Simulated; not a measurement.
# Ca2Mg4Bi4, a composed functional: a self-consistent calculation at fixed positions

Program: an electronic-structure code (development build), plane waves with its own PAW datasets. The cell is strained, with displaced atoms. It was generated, and needn't be a real material.

## Input

Lengths are in Å, energies in eV and positions fractional. Keys for the starting density, mixing and convergence are left out.

```yaml
crystal:
  lattice:
    - [7.049769, 4.069965, 0.001872]
    - [-2.349738, 4.069645, 0.000525]
    - [0.001091, 0.001612, 7.611971]
  atoms:
    - { symbol: Ca, position: [0.99532, 0.006795, 0.005766] }
    - { symbol: Ca, position: [0.509901, 0.542453, 0.005209] }
    - { symbol: Mg, position: [0.150529, 0.527524, 0.634264] }
    - { symbol: Mg, position: [0.706754, 0.037554, 0.659432] }
    - { symbol: Mg, position: [0.330734, 0.95969, 0.379711] }
    - { symbol: Mg, position: [0.823054, 0.445909, 0.372616] }
    - { symbol: Bi, position: [0.114733, 0.458945, 0.237937] }
    - { symbol: Bi, position: [0.65499, 0.978241, 0.277142] }
    - { symbol: Bi, position: [0.354881, 0.008395, 0.716445] }
    - { symbol: Bi, position: [0.82546, 0.494335, 0.759475] }
kpoints:
  mp_grid: { grid: [3, 4, 3], shift: [0.0, 0.5, 0.5] }
magnetization:
  spin_polarized: false
scf:
  occupations: { method: fermi_dirac }
  lower_state_search: "off"
hamiltonian:
  pseudopotentials: { kind: paw }
  xc: { exchange: r2scan, correlation: pbesol }
basis:
  ecutwfc: 500
```

## Result

- Free energy: -61072.5896 eV per cell, -6107.2590 eV per atom (its zero depends on the PAW datasets)
- Energy extrapolated to zero smearing: -61072.5895 eV per cell
- Valence electrons: 120
- k-points at the start of the run: 18
- Spin: not polarised

Electrons near each atom are the smooth valence density's integral over a sphere (radii in Å: Ca 1.40, Mg 1.40, Bi 1.40). The spheres may overlap, only waves up to 11 Å⁻¹ are summed, and the values aren't ionic charges.

| Atom | Electrons |
|---|---|
| Ca 1 | 8.38 |
| Ca 2 | 8.31 |
| Mg 3 | 8.84 |
| Mg 4 | 9.06 |
| Mg 5 | 8.95 |
| Mg 6 | 9.05 |
| Bi 7 | 13.13 |
| Bi 8 | 13.15 |
| Bi 9 | 13.12 |
| Bi 10 | 13.22 |

Long-wave Fourier components of the smooth valence density, as its integral over the cell times exp(-iG·r), in electrons:

| h k l | d, Å | Re | Im |
|---|---|---|---|
| 1 0 0 | 8.140 | 3.02 | 6.05 |
| 0 0 1 | 7.612 | -9.98 | 0.97 |
| 1 0 1 | 5.561 | 1.32 | -0.94 |
| 1 0 -1 | 5.559 | 2.95 | 3.65 |
| 0 1 0 | 4.699 | 0.63 | -1.95 |
| 2 0 0 | 4.070 | -15.9 | -0.54 |
| 1 -1 0 | 4.070 | -28.8 | 3.40 |
| 1 1 0 | 4.070 | -21.0 | -7.83 |
| 0 1 1 | 3.999 | -4.61 | 2.00 |
| 0 1 -1 | 3.998 | -4.03 | 1.30 |
| 0 0 2 | 3.806 | -29.0 | -1.23 |
| 2 0 1 | 3.590 | 7.22 | -10.4 |
| 1 1 1 | 3.590 | 23.0 | 3.46 |
| 1 -1 1 | 3.589 | 42.0 | 2.05 |

This state isn't known to be the ground state.
